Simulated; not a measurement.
# CaAlNi2Ga4, PBE: a self-consistent calculation at fixed positions

Program: an electronic-structure code (development build), plane waves with its own PAW datasets. The cell is a crystal's, with a point defect. It was generated, and needn't be a real material.

## Input

Lengths are in Å, energies in eV and positions fractional. Keys for the starting density, mixing and convergence are left out.

```yaml
crystal:
  lattice:
    - [4.136438, 0.049322, 0.030877]
    - [2.005232, -5.00567, 0.076774]
    - [-0.052954, 0.082372, -6.840605]
  atoms:
    - { symbol: Ca, position: [0.446877, 0.116149, 0.226369] }
    - { symbol: Al, position: [0.582632, 0.892213, 0.74403] }
    - { symbol: Ni, position: [0.377765, 0.367623, 0.744555] }
    - { symbol: Ni, position: [0.685632, 0.539052, 0.161679] }
    - { symbol: Ga, position: [0.138601, 0.710732, 0.422346] }
    - { symbol: Ga, position: [0.918285, 0.256091, 0.924685] }
    - { symbol: Ga, position: [0.839325, 0.289993, 0.570648] }
    - { symbol: Ga, position: [0.13546, 0.685382, 0.045913] }
kpoints:
  mp_grid: { grid: [5, 4, 3], shift: [0.5, 0.5, 0.0] }
magnetization:
  spin_polarized: false
scf:
  occupations: { method: fermi_dirac }
  lower_state_search: "off"
hamiltonian:
  pseudopotentials: { kind: paw }
  xc: pbe
basis:
  ecutwfc: 420
```

## Result

- Free energy: -29167.1439 eV per cell, -3645.8930 eV per atom (its zero depends on the PAW datasets)
- Energy extrapolated to zero smearing: -29167.0801 eV per cell
- Valence electrons: 101
- k-points at the start of the run: 30
- Spin: not polarised

Electrons near each atom are the smooth valence density's integral over a sphere (radii in Å: Ca 1.40, Al 1.40, Ni 1.38, Ga 1.40). The spheres may overlap, only waves up to 11 Å⁻¹ are summed, and the values aren't ionic charges.

| Atom | Electrons |
|---|---|
| Ca 1 | 8.55 |
| Al 2 | 1.82 |
| Ni 3 | 17.85 |
| Ni 4 | 17.85 |
| Ga 5 | 11.91 |
| Ga 6 | 12.40 |
| Ga 7 | 12.20 |
| Ga 8 | 12.23 |

Long-wave Fourier components of the smooth valence density, as its integral over the cell times exp(-iG·r), in electrons:

| h k l | d, Å | Re | Im |
|---|---|---|---|
| 0 0 1 | 6.838 | 10.3 | -2.28 |
| 0 1 0 | 5.028 | -29.9 | -13.1 |
| 0 1 -1 | 4.099 | -32.3 | 2.53 |
| 0 1 1 | 4.004 | 19.2 | 0.92 |
| 1 0 0 | 3.858 | 3.58 | -0.09 |
| 1 1 0 | 3.792 | 16.8 | 3.58 |
| 0 0 2 | 3.419 | -2.12 | -12.8 |
| 1 0 -1 | 3.368 | -7.68 | 2.56 |
| 1 0 1 | 3.353 | 7.65 | 4.26 |
| 1 1 -1 | 3.350 | 8.29 | -11.1 |
| 1 1 1 | 3.283 | -13.5 | -3.93 |
| 0 1 -2 | 2.860 | 5.77 | 0.12 |
| 0 1 2 | 2.796 | 3.89 | 25.0 |
| 1 -1 0 | 2.636 | -10.1 | -11.8 |

This state isn't known to be the ground state.
